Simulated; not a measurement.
# CH4, PBE: a self-consistent calculation at fixed positions

Program: an electronic-structure code (development build), plane waves with its own PAW datasets. The system is an isolated atom, molecule or cluster in a periodic box.

## Input

Lengths are in Å, energies in eV and positions fractional. Keys for the starting density, mixing and convergence are left out.

```yaml
crystal:
  lattice:
    - [9.361902, 0.0, 0.0]
    - [0.0, 9.461356, 0.0]
    - [0.0, 0.0, 9.237668]
  atoms:
    - { symbol: C, position: [0.520395177, 0.485299447, 0.491463947] }
    - { symbol: H, position: [0.586475874, 0.481511631, 0.580914509] }
    - { symbol: H, position: [0.567865049, 0.409177319, 0.419085491] }
    - { symbol: H, position: [0.413524126, 0.467077917, 0.516199198] }
    - { symbol: H, position: [0.532888056, 0.590822681, 0.437381609] }
kpoints:
  mp_grid: { grid: [1, 1, 1], shift: [0.0, 0.0, 0.0] }
magnetization:
  spin_polarized: false
scf:
  occupations: { method: fermi_dirac }
  lower_state_search: "off"
hamiltonian:
  pseudopotentials: { kind: paw }
  xc: pbe
basis:
  ecutwfc: 420
```

## Result

- Free energy: -315.5253 eV per cell, -63.1051 eV per atom (its zero depends on the PAW datasets)
- Energy extrapolated to zero smearing: -315.5253 eV per cell
- Valence electrons: 8
- k-points at the start of the run: 1
- Spin: not polarised

Electrons near each atom are the smooth valence density's integral over a sphere (radii in Å: C 1.06, H 0.66). The spheres may overlap, only waves up to 11 Å⁻¹ are summed, and the values aren't ionic charges.

| Atom | Electrons |
|---|---|
| C 1 | 4.70 |
| H 2 | 0.95 |
| H 3 | 0.89 |
| H 4 | 0.93 |
| H 5 | 0.83 |

Long-wave Fourier components of the smooth valence density, as its integral over the cell times exp(-iG·r), in electrons:

| h k l | d, Å | Re | Im |
|---|---|---|---|
| 0 1 0 | 9.461 | -7.28 | -0.65 |
| 1 0 0 | 9.362 | -7.22 | 1.07 |
| 0 0 1 | 9.238 | -7.28 | -0.47 |
| 1 1 0 | 6.655 | 6.67 | -0.39 |
| 1 -1 0 | 6.655 | 6.48 | -1.49 |
| 0 1 1 | 6.610 | 6.64 | 0.92 |
| 0 1 -1 | 6.610 | 6.65 | 0.24 |
| 1 0 1 | 6.575 | 6.68 | -0.44 |
| 1 0 -1 | 6.575 | 6.50 | -1.38 |
| 1 1 1 | 5.400 | -6.14 | -0.09 |
| 1 1 -1 | 5.400 | -6.03 | 0.69 |
| 1 -1 1 | 5.400 | -5.99 | 0.98 |
| 1 -1 -1 | 5.400 | -5.89 | 1.61 |
| 0 2 0 | 4.731 | 5.51 | 1.11 |

This state isn't known to be the ground state.
